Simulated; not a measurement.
# Na3SO4F, B3LYP: a self-consistent calculation at fixed positions

Program: an electronic-structure code (development build), plane waves with its own PAW datasets. The cell is strained, with displaced atoms. It was generated, and needn't be a real material.

## Input

Lengths are in Å, energies in eV and positions fractional. Keys for the starting density, mixing and convergence are left out.

```yaml
crystal:
  lattice:
    - [4.790102, 0.076037, 0.067019]
    - [-0.074464, 4.756194, -0.097928]
    - [-0.085979, -0.252483, 4.898125]
  atoms:
    - { symbol: Na, position: [0.490588, 0.530995, 0.968779] }
    - { symbol: Na, position: [0.024085, 0.462385, 0.489] }
    - { symbol: Na, position: [0.439384, 0.00148, 0.51563] }
    - { symbol: S, position: [0.469135, 0.487581, 0.474691] }
    - { symbol: O, position: [0.319137, 0.28918, 0.310892] }
    - { symbol: O, position: [0.654525, 0.678227, 0.321327] }
    - { symbol: O, position: [0.317945, 0.662727, 0.691509] }
    - { symbol: O, position: [0.663666, 0.327378, 0.674847] }
    - { symbol: F, position: [0.998461, 0.000221, 0.972368] }
kpoints:
  mp_grid: { grid: [2, 2, 2], shift: [0, 0, 0] }
magnetization:
  spin_polarized: false
scf:
  occupations: { method: fermi_dirac, width: 0.0103 }
hamiltonian:
  pseudopotentials: { kind: paw }
  xc: b3lyp
basis:
  ecutwfc: 420
```

## Result

The hybrid ran on the mesh above. Its free energy and density were then corrected to a 4×4×4 mesh, by adding the change that a BLYP run showed between the two meshes.

- Free energy: -8460.3027 eV per cell, -940.0336 eV per atom (its zero depends on the PAW datasets)
- Valence electrons: 64
- k-points at the start of the run: 8
- Spin: not polarised

Electrons near each atom are the smooth valence density's integral over a sphere (radii in Å: Na 1.40, S 1.32, O 0.95, F 0.96). The spheres may overlap, only waves up to 11 Å⁻¹ are summed, and the values aren't ionic charges.

| Atom | Electrons |
|---|---|
| Na 1 | 9.89 |
| Na 2 | 9.59 |
| Na 3 | 9.62 |
| S 4 | 10.24 |
| O 5 | 6.19 |
| O 6 | 5.98 |
| O 7 | 6.09 |
| O 8 | 5.95 |
| F 9 | 6.66 |

Long-wave Fourier components of the smooth valence density, as its integral over the cell times exp(-iG·r), in electrons:

| h k l | d, Å | Re | Im |
|---|---|---|---|
| 0 0 1 | 4.893 | -14.0 | 2.38 |
| 1 0 0 | 4.791 | -14.8 | -5.77 |
| 0 1 0 | 4.745 | -13.6 | -1.24 |
| 0 1 -1 | 3.535 | 6.12 | 3.75 |
| 1 0 -1 | 3.431 | 5.08 | 4.22 |
| 1 0 1 | 3.416 | 5.30 | 2.64 |
| 1 -1 0 | 3.372 | 6.84 | 1.79 |
| 1 1 0 | 3.371 | 5.60 | -3.56 |
| 0 1 1 | 3.291 | 3.99 | 3.36 |
| 1 1 -1 | 2.849 | 22.1 | -13.1 |
| 1 -1 1 | 2.841 | 20.0 | -8.73 |
| 1 -1 -1 | 2.716 | 19.8 | 12.0 |
| 1 1 1 | 2.708 | 19.4 | 16.2 |
| 0 0 2 | 2.446 | 13.3 | 3.97 |

This state isn't known to be the ground state.
